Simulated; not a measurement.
# Ru4Ho2, PBE: a self-consistent calculation at fixed positions

Program: an electronic-structure code (development build), plane waves with its own PAW datasets. The cell is a known structure type with other elements put in, then strained and with its atoms displaced. It was generated, and needn't be a real material.

## Input

Lengths are in Å, energies in eV and positions fractional. Keys for the starting density, mixing and convergence are left out.

```yaml
crystal:
  lattice:
    - [-0.01811, 3.810118, 3.80211]
    - [3.785608, -0.01677, 3.80077]
    - [3.776332, 3.799503, -0.007495]
  atoms:
    - { symbol: Ru, position: [0.644932, 0.654266, 0.584895] }
    - { symbol: Ru, position: [0.101034, 0.590675, 0.66942] }
    - { symbol: Ru, position: [0.653137, 0.642928, 0.134775] }
    - { symbol: Ru, position: [0.673609, 0.129617, 0.571489] }
    - { symbol: Ho, position: [0.954654, 0.012883, 0.056152] }
    - { symbol: Ho, position: [0.24432, 0.230073, 0.230098] }
kpoints:
  mp_grid: { grid: [4, 4, 4], shift: [0.0, 0.0, 0.5] }
magnetization:
  spin_polarized: false
scf:
  occupations: { method: fermi_dirac }
  lower_state_search: "off"
hamiltonian:
  pseudopotentials: { kind: paw }
  xc: pbe
basis:
  ecutwfc: 420
```

## Result

- Free energy: -46148.6252 eV per cell, -7691.4375 eV per atom (its zero depends on the PAW datasets)
- Energy extrapolated to zero smearing: -46147.9525 eV per cell
- Valence electrons: 106
- k-points at the start of the run: 32
- Spin: not polarised

Electrons near each atom are the smooth valence density's integral over a sphere (radii in Å: Ru 1.40, Ho 1.40). The spheres may overlap, only waves up to 11 Å⁻¹ are summed, and the values aren't ionic charges.

| Atom | Electrons |
|---|---|
| Ru 1 | 15.27 |
| Ru 2 | 15.21 |
| Ru 3 | 15.33 |
| Ru 4 | 15.26 |
| Ho 5 | 19.18 |
| Ho 6 | 19.09 |

Long-wave Fourier components of the smooth valence density, as its integral over the cell times exp(-iG·r), in electrons:

| h k l | d, Å | Re | Im |
|---|---|---|---|
| 1 0 0 | 4.403 | 6.14 | 11.9 |
| 0 1 0 | 4.401 | 1.95 | -0.19 |
| 0 0 1 | 4.386 | -2.08 | -9.00 |
| 1 1 1 | 4.375 | -7.06 | -1.83 |
| 1 0 1 | 3.813 | 6.25 | -3.91 |
| 1 1 0 | 3.805 | -7.30 | 0.30 |
| 0 1 1 | 3.790 | -2.42 | -11.1 |
| 1 -1 0 | 2.698 | 24.4 | 6.24 |
| 0 1 -1 | 2.696 | 23.2 | 7.37 |
| 2 1 1 | 2.691 | 23.0 | -1.75 |
| 1 0 -1 | 2.688 | 20.9 | -4.67 |
| 1 2 1 | 2.682 | 22.4 | 3.16 |
| 1 1 2 | 2.678 | 22.5 | 2.01 |
| 1 -1 1 | 2.303 | 17.8 | -24.4 |

This state isn't known to be the ground state.
